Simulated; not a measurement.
# YNb6Sn6, PBE: a self-consistent calculation at fixed positions

Program: an electronic-structure code (development build), plane waves with its own PAW datasets. The cell is a crystal's, with a point defect. It was generated, and needn't be a real material.

## Input

Lengths are in Å, energies in eV and positions fractional. Keys for the starting density, mixing and convergence are left out.

```yaml
crystal:
  lattice:
    - [2.815037, 4.92284, 0.002023]
    - [-2.832222, 4.932762, 0.009842]
    - [-0.012919, 0.011319, 9.394323]
  atoms:
    - { symbol: "Y", position: [0.998088, 0.998114, 0.480922] }
    - { symbol: Nb, position: [0.503681, 0.500427, 0.241302] }
    - { symbol: Nb, position: [0.504014, 0.983557, 0.256442] }
    - { symbol: Sn, position: [0.991958, 0.512342, 0.249779] }
    - { symbol: Nb, position: [0.011069, 0.49944, 0.74573] }
    - { symbol: Nb, position: [0.493697, 0.995227, 0.744085] }
    - { symbol: Nb, position: [0.529923, 0.460917, 0.742591] }
    - { symbol: Sn, position: [0.982172, 0.006933, 0.158407] }
    - { symbol: Sn, position: [0.019462, 0.990157, 0.840613] }
    - { symbol: Sn, position: [0.663143, 0.652597, 0.00036] }
    - { symbol: Sn, position: [0.336002, 0.320837, 0.010248] }
    - { symbol: Nb, position: [0.689344, 0.658785, 0.496035] }
    - { symbol: Sn, position: [0.32379, 0.338811, 0.490489] }
kpoints:
  mp_grid: { grid: [4, 4, 2], shift: [0.5, 0.5, 0.5] }
magnetization:
  spin_polarized: false
scf:
  occupations: { method: fermi_dirac }
  lower_state_search: "off"
hamiltonian:
  pseudopotentials: { kind: paw }
  xc: pbe
basis:
  ecutwfc: 420
```

## Result

- Free energy: -67307.2334 eV per cell, -5177.4795 eV per atom (its zero depends on the PAW datasets)
- Energy extrapolated to zero smearing: -67307.0812 eV per cell
- Valence electrons: 173
- k-points at the start of the run: 16
- Spin: not polarised

Electrons near each atom are the smooth valence density's integral over a sphere (radii in Å: Y 1.40, Nb 1.40, Sn 1.40). The spheres may overlap, only waves up to 11 Å⁻¹ are summed, and the values aren't ionic charges.

| Atom | Electrons |
|---|---|
| Y 1 | 8.90 |
| Nb 2 | 11.61 |
| Nb 3 | 11.61 |
| Sn 4 | 12.71 |
| Nb 5 | 11.51 |
| Nb 6 | 11.50 |
| Nb 7 | 11.48 |
| Sn 8 | 12.46 |
| Sn 9 | 12.42 |
| Sn 10 | 12.48 |
| Sn 11 | 12.46 |
| Nb 12 | 11.45 |
| Sn 13 | 12.56 |

Long-wave Fourier components of the smooth valence density, as its integral over the cell times exp(-iG·r), in electrons:

| h k l | d, Å | Re | Im |
|---|---|---|---|
| 0 0 1 | 9.394 | 4.09 | -4.09 |
| 1 1 0 | 4.928 | -13.0 | 0.48 |
| 0 1 0 | 4.907 | -13.1 | -1.89 |
| 1 0 0 | 4.893 | -8.90 | 1.16 |
| 0 0 2 | 4.697 | -18.8 | -0.35 |
| 1 1 1 | 4.368 | 6.84 | -1.24 |
| 1 1 -1 | 4.359 | 5.15 | -3.42 |
| 0 1 1 | 4.356 | 5.57 | 1.58 |
| 0 1 -1 | 4.343 | 1.54 | -1.07 |
| 1 0 -1 | 4.341 | 0.28 | 1.51 |
| 1 0 1 | 4.337 | 3.18 | -0.55 |
| 1 1 2 | 3.404 | -1.17 | 0.90 |
| 0 1 2 | 3.399 | -4.59 | 1.54 |
| 1 1 -2 | 3.396 | -3.98 | 0.75 |

This state isn't known to be the ground state.
